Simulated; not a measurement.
# O8TaRb3, a composed functional: a self-consistent calculation at fixed positions

Program: an electronic-structure code (development build), plane waves with its own PAW datasets. The cell is a slab in vacuum. It was generated, and needn't be a real material.

## Input

Lengths are in Å, energies in eV and positions fractional. Keys for the starting density, mixing and convergence are left out.

```yaml
crystal:
  lattice:
    - [6.44472, 0.0, 0.0]
    - [1.333886, 6.391822, 0.0]
    - [0.0, 0.0, 20.56220923]
  atoms:
    - { symbol: O, position: [0.461058, 0.787221, 0.57968125] }
    - { symbol: O, position: [0.255723, 0.730863, 0.41337971] }
    - { symbol: O, position: [0.211657, 0.51525, 0.58340106] }
    - { symbol: O, position: [0.742007, 0.23075, 0.51417279] }
    - { symbol: Ta, position: [0.525046, 0.454871, 0.58455381] }
    - { symbol: Rb, position: [0.062232, 0.931928, 0.58478084] }
    - { symbol: O, position: [0.692917, 0.734831, 0.58551126] }
    - { symbol: O, position: [0.110583, 0.887002, 0.44263762] }
    - { symbol: O, position: [0.276356, 0.282787, 0.58662029] }
    - { symbol: O, position: [0.621394, 0.382207, 0.47656786] }
    - { symbol: Rb, position: [0.55727, 0.9327, 0.46548528] }
    - { symbol: Rb, position: [0.042012, 0.445593, 0.45856034] }
kpoints:
  mp_grid: { grid: [3, 3, 1], shift: [0.5, 0.5, 0.0] }
magnetization:
  spin_polarized: false
scf:
  occupations: { method: fermi_dirac, width: 0.096 }
  lower_state_search: "off"
hamiltonian:
  pseudopotentials: { kind: paw }
  xc: { exchange: r2scan, correlation: pbe }
efield:
  axis: 3
  dipole_correction: true
  amplitude: -0.187
basis:
  ecutwfc: 500
```

## Result

- Free energy: -24312.6368 eV per cell, -2026.0531 eV per atom (its zero depends on the PAW datasets)
- Energy extrapolated to zero smearing: -24312.4714 eV per cell
- Valence electrons: 88
- k-points at the start of the run: 5
- Spin: not polarised

Electrons near each atom are the smooth valence density's integral over a sphere (radii in Å: O 0.95, Ta 1.40, Rb 1.40). The spheres may overlap, only waves up to 11 Å⁻¹ are summed, and the values aren't ionic charges.

| Atom | Electrons |
|---|---|
| O 1 | 5.71 |
| O 2 | 5.69 |
| O 3 | 5.72 |
| O 4 | 5.83 |
| Ta 5 | 11.01 |
| Rb 6 | 7.49 |
| O 7 | 5.65 |
| O 8 | 5.70 |
| O 9 | 5.64 |
| O 10 | 5.78 |
| Rb 11 | 7.51 |
| Rb 12 | 7.49 |

Long-wave Fourier components of the smooth valence density, as the integral over the cell of the density times exp(-iG·r), in electrons:

| h k l | d, Å | Re | Im |
|---|---|---|---|
| 0 0 1 | 20.562 | -78.9 | 13.3 |
| 0 0 2 | 10.281 | 54.7 | -20.8 |
| 0 0 3 | 6.854 | -23.7 | 19.7 |
| 0 1 0 | 6.392 | -9.69 | 6.72 |
| 1 0 0 | 6.309 | -10.9 | -7.31 |
| 0 1 1 | 6.104 | 9.61 | -9.96 |
| 0 1 -1 | 6.104 | 7.02 | 0.07 |
| 1 0 1 | 6.031 | 9.55 | -1.35 |
| 1 0 -1 | 6.031 | 9.71 | 11.7 |
| 0 1 2 | 5.428 | -6.92 | 8.54 |
| 0 1 -2 | 5.428 | -2.57 | -8.20 |
| 1 0 2 | 5.377 | -6.17 | 11.6 |
| 1 0 -2 | 5.377 | -6.52 | -10.5 |
| 0 0 4 | 5.141 | -4.76 | -10.7 |

This state isn't known to be the ground state.
